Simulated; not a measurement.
# InCd2Ce, r2SCAN: a self-consistent calculation at fixed positions

Program: an electronic-structure code (development build), plane waves with its own PAW datasets. The cell is a known structure type with other elements put in, then strained and with its atoms displaced. It was generated, and needn't be a real material.

## Input

Lengths are in Å, energies in eV and positions fractional. Keys for the starting density, mixing and convergence are left out.

```yaml
crystal:
  lattice:
    - [0.020422, 3.606257, 3.590902]
    - [3.600439, 0.008657, 3.602667]
    - [3.600038, 3.61762, 0.009059]
  atoms:
    - { symbol: In, position: [0.574134, 0.475983, 0.472206] }
    - { symbol: Cd, position: [0.333022, 0.254805, 0.165395] }
    - { symbol: Cd, position: [0.836355, 0.745122, 0.710465] }
    - { symbol: Ce, position: [0.000309, 0.986804, 0.052458] }
kpoints:
  mp_grid: { grid: [4, 4, 4], shift: [0.5, 0.0, 0.5] }
magnetization:
  spin_polarized: false
scf:
  occupations: { method: cold, width: 0.1755 }
  lower_state_search: standard
hamiltonian:
  pseudopotentials: { kind: paw }
  xc: r2scan
basis:
  ecutwfc: 500
```

## Result

- Free energy: -28738.0025 eV per cell, -7184.5006 eV per atom (its zero depends on the PAW datasets)
- Energy extrapolated to zero smearing: -28737.9978 eV per cell
- Valence electrons: 65
- k-points at the start of the run: 32
- Spin: not polarised

Electrons near each atom are the smooth valence density's integral over a sphere (radii in Å: In 1.40, Cd 1.40, Ce 1.40). The spheres may overlap, only waves up to 11 Å⁻¹ are summed, and the values aren't ionic charges.

| Atom | Electrons |
|---|---|
| In 1 | 11.50 |
| Cd 2 | 18.93 |
| Cd 3 | 18.92 |
| Ce 4 | 9.46 |

Long-wave Fourier components of the smooth valence density, as its integral over the cell times exp(-iG·r), in electrons:

| h k l | d, Å | Re | Im |
|---|---|---|---|
| 1 1 1 | 4.168 | -6.55 | 0.15 |
| 0 1 0 | 4.154 | -3.47 | -0.86 |
| 0 0 1 | 4.154 | 1.32 | -2.28 |
| 1 0 0 | 4.136 | -1.30 | 4.17 |
| 1 0 1 | 3.608 | -15.4 | -0.25 |
| 1 1 0 | 3.592 | -11.7 | 13.0 |
| 0 1 1 | 3.590 | -13.6 | -10.1 |
| 1 1 2 | 2.552 | 31.3 | 4.10 |
| 1 2 1 | 2.547 | 33.0 | -3.80 |
| 0 1 -1 | 2.546 | 31.0 | -7.73 |
| 2 1 1 | 2.545 | 26.7 | -19.1 |
| 1 -1 0 | 2.538 | 28.7 | -15.9 |
| 1 0 -1 | 2.532 | 22.2 | -21.4 |
| 2 1 2 | 2.178 | 2.22 | -0.48 |

This state isn't known to be the ground state.
